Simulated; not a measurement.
# Ge6Mn5NiSc, PBE: a self-consistent calculation at fixed positions

Program: an electronic-structure code (development build), plane waves with its own PAW datasets. The cell is a crystal's, with a point defect. It was generated, and needn't be a real material.

## Input

Lengths are in Å, energies in eV and positions fractional. Keys for the starting density, mixing and convergence are left out.

```yaml
crystal:
  lattice:
    - [5.110564, 0.026762, -0.077317]
    - [-2.532106, 4.329265, 0.082113]
    - [-0.120987, 0.078518, 7.958967]
  atoms:
    - { symbol: Ge, position: [0.967659, 0.968056, 0.177233] }
    - { symbol: Ge, position: [0.00745, 0.981427, 0.837867] }
    - { symbol: Mn, position: [0.472291, 0.966262, 0.264886] }
    - { symbol: Mn, position: [0.498175, 0.482977, 0.260888] }
    - { symbol: Mn, position: [0.00767, 0.537587, 0.246405] }
    - { symbol: Mn, position: [0.034841, 0.489368, 0.753532] }
    - { symbol: Ni, position: [0.512097, 0.561347, 0.719466] }
    - { symbol: Mn, position: [0.535163, 0.001142, 0.760413] }
    - { symbol: Sc, position: [0.023043, 0.051595, 0.490021] }
    - { symbol: Ge, position: [0.352334, 0.6689, 0.024175] }
    - { symbol: Ge, position: [0.676444, 0.345071, 0.988559] }
    - { symbol: Ge, position: [0.393015, 0.695933, 0.523627] }
    - { symbol: Ge, position: [0.658266, 0.358868, 0.485408] }
kpoints:
  mp_grid: { grid: [4, 4, 3], shift: [0.5, 0.0, 0.5] }
magnetization:
  spin_polarized: false
scf:
  occupations: { method: fermi_dirac }
  lower_state_search: "off"
hamiltonian:
  pseudopotentials: { kind: paw }
  xc: pbe
basis:
  ecutwfc: 420
```

## Result

- Free energy: -53238.5568 eV per cell, -4095.2736 eV per atom (its zero depends on the PAW datasets)
- Energy extrapolated to zero smearing: -53238.2900 eV per cell
- Valence electrons: 188
- k-points at the start of the run: 24
- Spin: not polarised

Electrons near each atom are the smooth valence density's integral over a sphere (radii in Å: Ge 1.40, Mn 1.40, Ni 1.38, Sc 1.40). The spheres may overlap, only waves up to 11 Å⁻¹ are summed, and the values aren't ionic charges.

| Atom | Electrons |
|---|---|
| Ge 1 | 13.26 |
| Ge 2 | 13.08 |
| Mn 3 | 15.14 |
| Mn 4 | 15.32 |
| Mn 5 | 15.13 |
| Mn 6 | 14.96 |
| Ni 7 | 18.69 |
| Mn 8 | 15.14 |
| Sc 9 | 9.73 |
| Ge 10 | 13.33 |
| Ge 11 | 13.13 |
| Ge 12 | 14.19 |
| Ge 13 | 13.53 |

Long-wave Fourier components of the smooth valence density, as its integral over the cell times exp(-iG·r), in electrons:

| h k l | d, Å | Re | Im |
|---|---|---|---|
| 0 0 1 | 7.955 | -1.30 | 1.26 |
| 1 0 0 | 4.425 | -24.4 | 2.42 |
| 1 -1 0 | 4.382 | -8.27 | 7.97 |
| 0 1 0 | 4.342 | -19.5 | 12.6 |
| 0 0 2 | 3.978 | -35.0 | -1.11 |
| 1 -1 -1 | 3.898 | 8.45 | -4.15 |
| 1 0 -1 | 3.893 | 12.4 | 4.51 |
| 0 1 1 | 3.844 | 4.85 | -0.69 |
| 1 0 1 | 3.840 | 8.86 | -3.34 |
| 1 -1 1 | 3.781 | -15.5 | -0.72 |
| 0 1 -1 | 3.779 | 5.14 | 3.76 |
| 1 -1 -2 | 3.000 | -10.7 | -0.66 |
| 1 0 -2 | 2.982 | 0.67 | -1.74 |
| 0 1 2 | 2.963 | 9.37 | -0.81 |

This state isn't known to be the ground state.
